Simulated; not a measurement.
# Fe4P4Yb2, PBE +U: a self-consistent calculation at fixed positions

Program: an electronic-structure code (development build), plane waves with its own PAW datasets. The cell is a known structure type with other elements put in, at an estimated volume. It was generated, and needn't be a real material.

## Input

Lengths are in Å, energies in eV and positions fractional. Keys for the starting density, mixing and convergence are left out.

```yaml
crystal:
  lattice:
    - [0.0, 6.81181423, 0.0]
    - [-1.96640311, 3.40590712, 6.57319496]
    - [1.96640311, 3.40590712, 6.57319496]
  atoms:
    - { symbol: Fe, position: [0.01635, 0.31705, 0.31695], spin: 4.0 }
    - { symbol: Fe, position: [0.51635, 0.81705, 0.81695], spin: -4.0 }
    - { symbol: Fe, position: [0.48365, 0.18295, 0.18305], spin: 4.0 }
    - { symbol: Fe, position: [0.98365, 0.68295, 0.68305], spin: -4.0 }
    - { symbol: P, position: [0.2039, 0.1295, 0.1294], spin: 0.0 }
    - { symbol: P, position: [0.7039, 0.6295, 0.6294], spin: 0.0 }
    - { symbol: P, position: [0.2961, 0.3705, 0.3706], spin: 0.0 }
    - { symbol: P, position: [0.7961, 0.8705, 0.8706], spin: 0.0 }
    - { symbol: Yb, position: [0.0, 0.0, 0.0], spin: 1.0 }
    - { symbol: Yb, position: [0.5, 0.5, 0.5], spin: -1.0 }
kpoints:
  mp_grid: { grid: [3, 5, 5], shift: [0.5, 0.5, 0.5] }
magnetization:
  spin_polarized: true
scf:
  occupations: { method: fermi_dirac }
hamiltonian:
  pseudopotentials: { kind: paw }
  xc: pbe
  hubbard:
    projectors: all-electron-ortho-atomic
    sites: [{ species: Fe, l: d, u_eff: 3.22 }]
basis:
  ecutwfc: 420
```

## Result

- Free energy: -48533.6924 eV per cell, -4853.3692 eV per atom (its zero depends on the PAW datasets)
- Energy extrapolated to zero smearing: -48533.5668 eV per cell
- Valence electrons: 132
- k-points at the start of the run: 38
- Spin: collinear
- Total spin moment of the cell: about 0.0 μB

Electrons near each atom are the smooth valence density's integral over a sphere (radii in Å: Fe 1.40, P 1.39, Yb 1.40). The spheres may overlap, only waves up to 11 Å⁻¹ are summed, and the values aren't ionic charges. The spin moments are the program's own, from other spheres that don't overlap.

| Atom | Electrons | Spin moment, μB |
|---|---|---|
| Fe 1 | 15.56 | 2.99 |
| Fe 2 | 15.56 | -2.99 |
| Fe 3 | 15.56 | 2.99 |
| Fe 4 | 15.56 | -2.99 |
| P 5 | 4.85 | 0.00 |
| P 6 | 4.85 | 0.00 |
| P 7 | 4.85 | 0.00 |
| P 8 | 4.85 | 0.00 |
| Yb 9 | 22.10 | 0.00 |
| Yb 10 | 22.10 | 0.00 |

Long-wave Fourier components of the smooth valence density, as the integral over the cell of the density times exp(-iG·r), in electrons:

| h k l | d, Å | Re | Im |
|---|---|---|---|
| 0 1 1 | 6.573 | 3.43 | 0.00 |
| 0 0 1 | 3.768 | 0.00 | 0.04 |
| 0 1 0 | 3.768 | 0.00 | -0.04 |
| 1 0 1 | 3.406 | 6.25 | 0.00 |
| 1 1 0 | 3.406 | 6.22 | 0.00 |
| 2 1 1 | 3.406 | 6.32 | 0.00 |
| 0 2 2 | 3.287 | 20.4 | 0.00 |
| 1 1 2 | 3.024 | 71.5 | 0.00 |
| 1 2 1 | 3.024 | 71.5 | 0.00 |
| 1 0 -1 | 3.024 | 25.3 | 0.00 |
| 1 -1 0 | 3.024 | 25.3 | 0.00 |
| 2 2 2 | 3.024 | 25.2 | 0.00 |
| 2 0 0 | 3.024 | 71.5 | 0.00 |
| 0 1 2 | 2.927 | 0.00 | -0.04 |

This state isn't known to be the ground state.
